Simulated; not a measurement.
# I6Tl2Pb2, PBE: a self-consistent calculation at fixed positions

Program: an electronic-structure code (development build), plane waves with its own PAW datasets. The cell is strained, with displaced atoms. It was generated, and needn't be a real material.

## Input

Lengths are in Å, energies in eV and positions fractional. Keys for the starting density, mixing and convergence are left out.

```yaml
crystal:
  lattice:
    - [4.669961, -0.007592, -0.026487]
    - [2.347197, -7.459651, -0.036109]
    - [0.067904, -0.036428, -11.814371]
  atoms:
    - { symbol: I, position: [0.910722, 0.180043, 0.746754] }
    - { symbol: I, position: [0.098248, 0.854922, 0.261854] }
    - { symbol: Tl, position: [0.24458, 0.481386, 0.767306] }
    - { symbol: Tl, position: [0.782219, 0.471914, 0.253488] }
    - { symbol: I, position: [0.632453, 0.680097, 0.949951] }
    - { symbol: I, position: [0.385096, 0.27352, 0.455071] }
    - { symbol: I, position: [0.365725, 0.286295, 0.054891] }
    - { symbol: I, position: [0.696435, 0.688163, 0.555961] }
    - { symbol: Pb, position: [0.041892, 0.007889, 0.01028] }
    - { symbol: Pb, position: [0.951373, 0.995978, 0.515135] }
kpoints:
  mp_grid: { grid: [4, 3, 2], shift: [0.0, 0.5, 0.5] }
magnetization:
  spin_polarized: false
scf:
  occupations: { method: fermi_dirac }
  lower_state_search: "off"
hamiltonian:
  pseudopotentials: { kind: paw }
  xc: pbe
basis:
  ecutwfc: 420
```

## Result

- Free energy: -91784.7311 eV per cell, -9178.4731 eV per atom (its zero depends on the PAW datasets)
- Energy extrapolated to zero smearing: -91784.7311 eV per cell
- Valence electrons: 156
- k-points at the start of the run: 12
- Spin: not polarised

Electrons near each atom are the smooth valence density's integral over a sphere (radii in Å: I 1.40, Tl 1.40, Pb 1.40). The spheres may overlap, only waves up to 11 Å⁻¹ are summed, and the values aren't ionic charges.

| Atom | Electrons |
|---|---|
| I 1 | 15.11 |
| I 2 | 15.08 |
| Tl 3 | 11.16 |
| Tl 4 | 11.10 |
| I 5 | 15.08 |
| I 6 | 15.10 |
| I 7 | 15.09 |
| I 8 | 15.08 |
| Pb 9 | 11.81 |
| Pb 10 | 11.88 |

Long-wave Fourier components of the smooth valence density, as the integral over the cell of the density times exp(-iG·r), in electrons:

| h k l | d, Å | Re | Im |
|---|---|---|---|
| 0 0 1 | 11.814 | -0.61 | 1.01 |
| 0 1 0 | 7.456 | -0.25 | -7.34 |
| 0 1 1 | 6.323 | 3.04 | -5.84 |
| 0 1 -1 | 6.288 | -10.1 | 3.51 |
| 0 0 2 | 5.907 | 19.0 | -1.59 |
| 0 1 2 | 4.644 | 10.6 | -1.73 |
| 0 1 -2 | 4.616 | 14.7 | 6.12 |
| 1 1 0 | 4.460 | 11.3 | -2.31 |
| 1 0 0 | 4.452 | 11.4 | 3.23 |
| 1 1 1 | 4.191 | 8.03 | -11.5 |
| 1 0 1 | 4.179 | -13.2 | -8.72 |
| 1 1 -1 | 4.155 | -2.35 | -6.13 |
| 1 0 -1 | 4.154 | 5.45 | -9.94 |
| 0 0 3 | 3.938 | 0.70 | 1.85 |

This state isn't known to be the ground state.
